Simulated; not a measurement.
# Ba2F2Co2Sb2, PBE +U: a self-consistent calculation at fixed positions

Program: an electronic-structure code (development build), plane waves with its own PAW datasets. The cell is a known structure type with other elements put in, then strained and with its atoms displaced. It was generated, and needn't be a real material.

## Input

Lengths are in Å, energies in eV and positions fractional. Keys for the starting density, mixing and convergence are left out.

```yaml
crystal:
  lattice:
    - [4.336336, -0.00906, 0.039809]
    - [-0.00906, 4.403463, -0.006564]
    - [0.087709, -0.014461, 9.644955]
  atoms:
    - { symbol: Ba, position: [0.769383, 0.779261, 0.356821], spin: 0.0 }
    - { symbol: Ba, position: [0.226784, 0.18918, 0.643224], spin: 0.0 }
    - { symbol: F, position: [0.271618, 0.662026, 0.496665], spin: 0.0 }
    - { symbol: F, position: [0.742751, 0.293177, 0.491067], spin: 0.0 }
    - { symbol: Co, position: [0.240757, 0.73928, 0.001308], spin: 3.0 }
    - { symbol: Co, position: [0.807793, 0.261558, 0.983449], spin: -3.0 }
    - { symbol: Sb, position: [0.22974, 0.235257, 0.1868], spin: 0.0 }
    - { symbol: Sb, position: [0.701099, 0.727297, 0.847375], spin: 0.0 }
kpoints:
  mp_grid: { grid: [4, 4, 2], shift: [0.0, 0.5, 0.0] }
magnetization:
  spin_polarized: true
scf:
  occupations: { method: fermi_dirac, width: 0.011 }
hamiltonian:
  pseudopotentials: { kind: paw }
  xc: pbe
  hubbard:
    projectors: all-electron-ortho-atomic
    sites: [{ species: Co, l: d, u_eff: 1.89 }]
    double_counting: amf
total_charge: 1
basis:
  ecutwfc: 420
```

## Result

- Free energy: -36753.3584 eV per cell, -4594.1698 eV per atom (its zero depends on the PAW datasets)
- Energy extrapolated to zero smearing: -36753.3583 eV per cell
- Valence electrons: 97
- k-points at the start of the run: 16
- Spin: collinear
- Total spin moment of the cell: about 0.0 μB

Electrons near each atom are the smooth valence density's integral over a sphere (radii in Å: Ba 1.40, F 0.96, Co 1.39, Sb 1.40). The spheres may overlap, only waves up to 11 Å⁻¹ are summed, and the values aren't ionic charges. The spin moments are the program's own, from other spheres that don't overlap.

| Atom | Electrons | Spin moment, μB |
|---|---|---|
| Ba 1 | 7.38 | 0.00 |
| Ba 2 | 7.34 | 0.00 |
| F 3 | 6.70 | 0.00 |
| F 4 | 6.70 | 0.00 |
| Co 5 | 16.19 | 1.68 |
| Co 6 | 16.19 | -1.71 |
| Sb 7 | 13.04 | 0.02 |
| Sb 8 | 13.21 | -0.01 |

Long-wave Fourier components of the smooth valence density, as its integral over the cell times exp(-iG·r), in electrons:

| h k l | d, Å | Re | Im |
|---|---|---|---|
| 0 0 1 | 9.644 | 21.7 | -0.45 |
| 0 0 2 | 4.822 | 27.1 | 6.58 |
| 0 1 0 | 4.403 | -4.48 | -0.43 |
| 1 0 0 | 4.336 | 4.37 | -1.28 |
| 0 1 -1 | 4.010 | 10.2 | 3.93 |
| 0 1 1 | 4.001 | -8.95 | 1.22 |
| 1 0 1 | 3.982 | -6.79 | -2.57 |
| 1 0 -1 | 3.928 | 16.3 | 4.02 |
| 0 1 -2 | 3.256 | 12.5 | 6.09 |
| 1 0 2 | 3.254 | -21.8 | -0.39 |
| 0 1 2 | 3.247 | -26.7 | -0.09 |
| 0 0 3 | 3.215 | 3.04 | 8.27 |
| 1 0 -2 | 3.195 | 29.6 | 5.13 |
| 1 -1 0 | 3.096 | -9.40 | 6.76 |

This state isn't known to be the ground state.
